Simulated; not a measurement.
# SrF6Cr, r2SCAN +U: a self-consistent calculation at fixed positions

Program: an electronic-structure code (development build), plane waves with its own PAW datasets. The cell matches entry 1525279 of the Crystallography Open Database, at 1.003 times its volume per atom.

## Input

Lengths are in Å, energies in eV and positions fractional. Keys for the starting density, mixing and convergence are left out.

```yaml
crystal:
  lattice:
    - [3.55856804, 2.05453868, 2.29028818]
    - [-3.55856804, 2.05453868, 2.29028818]
    - [0.0, -4.10907737, 2.29028818]
  atoms:
    - { symbol: Sr, position: [0.5, 0.5, 0.5] }
    - { symbol: F, position: [0.263, 0.888, 0.263] }
    - { symbol: F, position: [0.263, 0.263, 0.888] }
    - { symbol: F, position: [0.888, 0.263, 0.263] }
    - { symbol: F, position: [0.737, 0.112, 0.737] }
    - { symbol: F, position: [0.112, 0.737, 0.737] }
    - { symbol: F, position: [0.737, 0.737, 0.112] }
    - { symbol: Cr, position: [0.0, 0.0, 0.0] }
kpoints:
  mp_grid: { grid: [4, 4, 4], shift: [0.5, 0.5, 0.5] }
magnetization:
  spin_polarized: true
scf:
  occupations: { method: fermi_dirac }
hamiltonian:
  pseudopotentials: { kind: paw }
  xc: r2scan
  hubbard:
    projectors: all-electron-ortho-atomic
    sites: [{ species: Cr, l: d, u_eff: 1.52 }]
basis:
  ecutwfc: 500
```

## Result

- Free energy: -11804.1444 eV per cell, -1475.5181 eV per atom (its zero depends on the PAW datasets)
- Energy extrapolated to zero smearing: -11804.1432 eV per cell
- Valence electrons: 66
- k-points at the start of the run: 32 (the crystal's symmetry wasn't imposed)
- Spin: collinear
- Total spin moment of the cell: about 2.0 μB

Electrons near each atom are the smooth valence density's integral over a sphere (radii in Å: Sr 1.40, F 0.96, Cr 1.40). The spheres may overlap, only waves up to 11 Å⁻¹ are summed, and the values aren't ionic charges. The spin moments are the program's own, from other spheres that don't overlap.

| Atom | Electrons | Spin moment, μB |
|---|---|---|
| Sr 1 | 7.91 | 0.00 |
| F 2 | 6.76 | 0.00 |
| F 3 | 6.76 | 0.00 |
| F 4 | 6.77 | 0.02 |
| F 5 | 6.76 | 0.00 |
| F 6 | 6.77 | 0.02 |
| F 7 | 6.76 | 0.00 |
| Cr 8 | 15.47 | 1.62 |

Eigenvalues of the Hubbard occupation matrices (spin up; spin down):

- Cr 8 3d: 0.28 0.33 0.34 0.96 0.97; 0.15 0.15 0.19 0.29 0.29

Long-wave Fourier components of the smooth valence density, as its integral over the cell times exp(-iG·r), in electrons:

| h k l | d, Å | Re | Im |
|---|---|---|---|
| 0 1 0 | 4.588 | 12.1 | 0.00 |
| 1 0 0 | 4.588 | 12.2 | 0.00 |
| 0 0 1 | 4.588 | 12.1 | 0.00 |
| 1 -1 0 | 3.559 | 10.5 | 0.00 |
| 0 1 -1 | 3.559 | 10.5 | 0.00 |
| 1 0 -1 | 3.559 | 10.5 | 0.00 |
| 0 1 1 | 3.001 | 15.6 | 0.00 |
| 1 0 1 | 3.001 | 15.7 | 0.00 |
| 1 1 0 | 3.001 | 15.7 | 0.00 |
| 1 -1 1 | 2.812 | 13.7 | 0.00 |
| 1 -1 -1 | 2.812 | 13.7 | 0.00 |
| 1 1 -1 | 2.812 | 13.7 | 0.00 |
| 0 2 0 | 2.294 | -5.99 | 0.00 |
| 2 0 0 | 2.294 | -5.90 | 0.00 |

This state isn't known to be the ground state.
